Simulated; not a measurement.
# SiZrLi2S4, PBE: a self-consistent calculation at fixed positions

Program: an electronic-structure code (development build), plane waves with its own PAW datasets. The cell is a known structure type with other elements put in, at an estimated volume. It was generated, and needn't be a real material.

## Input

Lengths are in Å, energies in eV and positions fractional. Keys for the starting density, mixing and convergence are left out.

```yaml
crystal:
  lattice:
    - [-3.173213, 3.173213, 3.773164]
    - [3.173213, -3.173213, 3.773164]
    - [3.173213, 3.173213, -3.773164]
  atoms:
    - { symbol: Si, position: [0.0, 0.0, 0.0] }
    - { symbol: Zr, position: [0.5, 0.5, 0.0] }
    - { symbol: Li, position: [0.25, 0.75, 0.5] }
    - { symbol: Li, position: [0.75, 0.25, 0.5] }
    - { symbol: S, position: [0.03526, 0.03526, 0.4132] }
    - { symbol: S, position: [0.96474, 0.37794, 0.0] }
    - { symbol: S, position: [0.62206, 0.62206, 0.5868] }
    - { symbol: S, position: [0.37794, 0.96474, 0.0] }
kpoints:
  mp_grid: { grid: [4, 4, 4], shift: [0.5, 0.5, 0.5] }
magnetization:
  spin_polarized: false
scf:
  occupations: { method: fermi_dirac }
  lower_state_search: "off"
hamiltonian:
  pseudopotentials: { kind: paw }
  xc: pbe
basis:
  ecutwfc: 420
```

## Result

- Free energy: -8843.9478 eV per cell, -1105.4935 eV per atom (its zero depends on the PAW datasets)
- Energy extrapolated to zero smearing: -8843.8450 eV per cell
- Valence electrons: 46
- k-points at the start of the run: 11
- Spin: not polarised

Electrons near each atom are the smooth valence density's integral over a sphere (radii in Å: Si 1.40, Zr 1.40, Li 1.40, S 1.32). The spheres may overlap, only waves up to 11 Å⁻¹ are summed, and the values aren't ionic charges.

| Atom | Electrons |
|---|---|
| Si 1 | 3.53 |
| Zr 2 | 9.73 |
| Li 3 | 3.09 |
| Li 4 | 3.09 |
| S 5 | 5.37 |
| S 6 | 5.37 |
| S 7 | 5.37 |
| S 8 | 5.37 |

Long-wave Fourier components of the smooth valence density, as its integral over the cell times exp(-iG·r), in electrons:

| h k l | d, Å | Re | Im |
|---|---|---|---|
| 0 1 0 | 4.857 | -4.13 | 0.00 |
| 0 1 -1 | 4.857 | -4.13 | 0.00 |
| 1 0 0 | 4.857 | -4.13 | 0.00 |
| 1 0 -1 | 4.857 | -4.13 | 0.00 |
| 0 0 1 | 4.488 | 7.05 | 0.00 |
| 1 -1 0 | 4.488 | 7.05 | 0.00 |
| 1 1 -1 | 3.773 | -3.22 | 0.00 |
| 1 -1 -1 | 3.173 | 1.31 | 0.00 |
| 1 -1 1 | 3.173 | 1.31 | 0.00 |
| 0 2 -1 | 2.888 | 9.78 | 7.72 |
| 1 1 0 | 2.888 | 9.78 | -7.72 |
| 1 1 -2 | 2.888 | 9.78 | -7.72 |
| 2 0 -1 | 2.888 | 9.78 | 7.72 |
| 0 1 1 | 2.656 | -5.35 | -3.75 |

This state isn't known to be the ground state.
